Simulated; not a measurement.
# SrPt2Al2, PBE: a self-consistent calculation at fixed positions

Program: an electronic-structure code (development build), plane waves with its own PAW datasets. The cell is a crystal's, with a point defect. It was generated, and needn't be a real material.

## Input

Lengths are in Å, energies in eV and positions fractional. Keys for the starting density, mixing and convergence are left out.

```yaml
crystal:
  lattice:
    - [5.554476, 0.023222, -0.139108]
    - [-2.757127, 4.768877, 0.096237]
    - [-0.095653, 0.021186, 3.993969]
  atoms:
    - { symbol: Sr, position: [0.961948, 0.939048, 0.036911] }
    - { symbol: Pt, position: [0.504814, 0.0091, 0.480044] }
    - { symbol: Pt, position: [0.512016, 0.443733, 0.48808] }
    - { symbol: Al, position: [0.681943, 0.369901, 0.951104] }
    - { symbol: Al, position: [0.317269, 0.642303, 0.937629] }
kpoints:
  mp_grid: { grid: [4, 4, 5], shift: [0.0, 0.0, 0.0] }
magnetization:
  spin_polarized: false
scf:
  occupations: { method: fermi_dirac }
  lower_state_search: "off"
hamiltonian:
  pseudopotentials: { kind: paw }
  xc: pbe
basis:
  ecutwfc: 420
```

## Result

- Free energy: -29667.2341 eV per cell, -5933.4468 eV per atom (its zero depends on the PAW datasets)
- Energy extrapolated to zero smearing: -29667.1910 eV per cell
- Valence electrons: 52
- k-points at the start of the run: 42
- Spin: not polarised

Electrons near each atom are the smooth valence density's integral over a sphere (radii in Å: Sr 1.40, Pt 1.40, Al 1.40). The spheres may overlap, only waves up to 11 Å⁻¹ are summed, and the values aren't ionic charges.

| Atom | Electrons |
|---|---|
| Sr 1 | 8.12 |
| Pt 2 | 17.17 |
| Pt 3 | 17.36 |
| Al 4 | 2.76 |
| Al 5 | 2.09 |

Long-wave Fourier components of the smooth valence density, as the integral over the cell of the density times exp(-iG·r), in electrons:

| h k l | d, Å | Re | Im |
|---|---|---|---|
| 1 0 0 | 4.818 | -23.8 | 3.25 |
| 1 -1 0 | 4.781 | 4.20 | -7.56 |
| 0 1 0 | 4.780 | 5.21 | -3.18 |
| 0 0 1 | 3.990 | -18.5 | -3.25 |
| 1 -1 -1 | 3.138 | 5.80 | 4.88 |
| 1 0 -1 | 3.130 | 26.1 | -0.96 |
| 0 1 1 | 3.080 | 3.07 | 4.31 |
| 0 1 -1 | 3.046 | 3.02 | 8.02 |
| 1 0 1 | 3.019 | 26.0 | 0.85 |
| 1 -1 1 | 2.994 | 4.55 | 3.54 |
| 2 -1 0 | 2.775 | 5.95 | 5.33 |
| 1 1 0 | 2.774 | 3.55 | 5.93 |
| 1 -2 0 | 2.753 | -12.8 | 4.25 |
| 2 0 0 | 2.409 | 19.7 | -0.32 |

This state isn't known to be the ground state.
